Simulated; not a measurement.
# Al2Pt4Hg, a composed functional: a self-consistent calculation at fixed positions

Program: an electronic-structure code (development build), plane waves with its own PAW datasets. The cell is a known structure type with other elements put in, at an estimated volume. It was generated, and needn't be a real material.

## Input

Lengths are in Å, energies in eV and positions fractional. Keys for the starting density, mixing and convergence are left out.

```yaml
crystal:
  lattice:
    - [0.0, 5.146698, 0.0]
    - [5.146698, 0.0, 0.0]
    - [2.573349, 2.573349, -5.190415]
  atoms:
    - { symbol: Al, position: [0.75, 0.25, 0.5] }
    - { symbol: Pt, position: [0.375, 0.375, 0.75] }
    - { symbol: Pt, position: [0.625, 0.125, 0.25] }
    - { symbol: Pt, position: [0.875, 0.875, 0.75] }
    - { symbol: Pt, position: [0.125, 0.625, 0.25] }
    - { symbol: Hg, position: [0.0, 0.0, 0.0] }
    - { symbol: Al, position: [0.5, 0.5, 0.0] }
kpoints:
  mp_grid: { grid: [2, 2, 2], shift: [0, 0, 0] }
magnetization:
  spin_polarized: false
scf:
  occupations: { method: fermi_dirac }
hamiltonian:
  pseudopotentials: { kind: paw }
  xc: { preset: r2scan0, exx: 0.241 }
basis:
  ecutwfc: 500
```

## Result

The hybrid ran on the mesh above. Its free energy and density were then corrected to a 4×4×4 mesh, by adding the change that an r2SCAN run showed between the two meshes.

- Free energy: -65031.9874 eV per cell, -9290.2839 eV per atom (its zero depends on the PAW datasets)
- Valence electrons: 98
- k-points at the start of the run: 4
- Spin: not polarised

Electrons near each atom are the smooth valence density's integral over a sphere (radii in Å: Al 1.40, Pt 1.40, Hg 1.40). The spheres may overlap, only waves up to 11 Å⁻¹ are summed, and the values aren't ionic charges.

| Atom | Electrons |
|---|---|
| Al 1 | 3.33 |
| Pt 2 | 17.45 |
| Pt 3 | 17.45 |
| Pt 4 | 17.45 |
| Pt 5 | 17.45 |
| Hg 6 | 19.92 |
| Al 7 | 3.34 |

Long-wave Fourier components of the smooth valence density, as its integral over the cell times exp(-iG·r), in electrons:

| h k l | d, Å | Re | Im |
|---|---|---|---|
| 0 0 1 | 5.190 | 16.8 | 0.00 |
| 0 1 0 | 4.611 | 14.5 | -1.60 |
| 0 1 1 | 4.611 | 14.5 | 1.60 |
| 1 0 0 | 4.611 | 14.5 | 1.60 |
| 1 0 1 | 4.611 | 14.5 | -1.60 |
| 1 1 1 | 3.639 | 14.3 | 0.00 |
| 1 -1 0 | 3.639 | 14.3 | 0.00 |
| 1 1 0 | 2.980 | 13.4 | 43.5 |
| 1 1 2 | 2.980 | 13.4 | -43.5 |
| 1 -1 1 | 2.980 | 13.4 | 43.5 |
| 1 -1 -1 | 2.980 | 13.4 | -43.5 |
| 0 1 2 | 2.872 | 11.6 | -0.21 |
| 0 1 -1 | 2.872 | 11.6 | 0.21 |
| 1 0 2 | 2.872 | 11.6 | 0.21 |

This state isn't known to be the ground state.
